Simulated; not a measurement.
# GeSeTe, a composed functional: a self-consistent calculation at fixed positions

Program: an electronic-structure code (development build), plane waves with its own PAW datasets. The system is an isolated atom, molecule or cluster in a periodic box.

## Input

Lengths are in Å, energies in eV and positions fractional. Keys for the starting density, mixing and convergence are left out.

```yaml
crystal:
  lattice:
    - [15.509757, 0.0, 0.0]
    - [0.0, 15.509757, 0.0]
    - [0.0, 0.0, 15.509757]
  atoms:
    - { symbol: Ge, position: [0.5, 0.5, 0.5] }
    - { symbol: Se, position: [0.408982679, 0.379476213, 0.4673598] }
    - { symbol: Te, position: [0.625907612, 0.5, 0.394172766] }
kpoints:
  mp_grid: { grid: [1, 1, 1], shift: [0.0, 0.0, 0.0] }
magnetization:
  spin_polarized: false
scf:
  occupations: { method: fermi_dirac, width: 0.0316 }
  lower_state_search: "off"
hamiltonian:
  pseudopotentials: { kind: paw }
  xc: { exchange: r2scan, correlation: pbe }
basis:
  ecutwfc: 500
```

## Result

- Free energy: -16770.8910 eV per cell, -5590.2970 eV per atom (its zero depends on the PAW datasets)
- Energy extrapolated to zero smearing: -16770.8589 eV per cell
- Valence electrons: 46
- k-points at the start of the run: 1
- Spin: not polarised

Electrons near each atom are the smooth valence density's integral over a sphere (radii in Å: Ge 1.40, Se 1.40, Te 1.40). The spheres may overlap, only waves up to 11 Å⁻¹ are summed, and the values aren't ionic charges.

| Atom | Electrons |
|---|---|
| Ge 1 | 12.63 |
| Se 2 | 14.78 |
| Te 3 | 13.97 |

Long-wave Fourier components of the smooth valence density, as its integral over the cell times exp(-iG·r), in electrons:

| h k l | d, Å | Re | Im |
|---|---|---|---|
| 0 0 1 | 15.510 | -41.4 | -12.9 |
| 0 1 0 | 15.510 | -40.7 | -10.9 |
| 1 0 0 | 15.510 | -37.9 | 2.55 |
| 0 1 1 | 10.967 | 34.3 | 22.2 |
| 0 1 -1 | 10.967 | 38.6 | -1.25 |
| 1 0 1 | 10.967 | 39.6 | 8.98 |
| 1 0 -1 | 10.967 | 29.6 | -9.65 |
| 1 1 0 | 10.967 | 27.8 | 4.29 |
| 1 -1 0 | 10.967 | 39.4 | -13.7 |
| 1 1 1 | 8.955 | -28.5 | -13.5 |
| 1 1 -1 | 8.955 | -21.4 | 1.04 |
| 1 -1 1 | 8.955 | -43.1 | 1.56 |
| 1 -1 -1 | 8.955 | -29.0 | 20.7 |
| 0 0 2 | 7.755 | 30.2 | 20.1 |

This state isn't known to be the ground state.
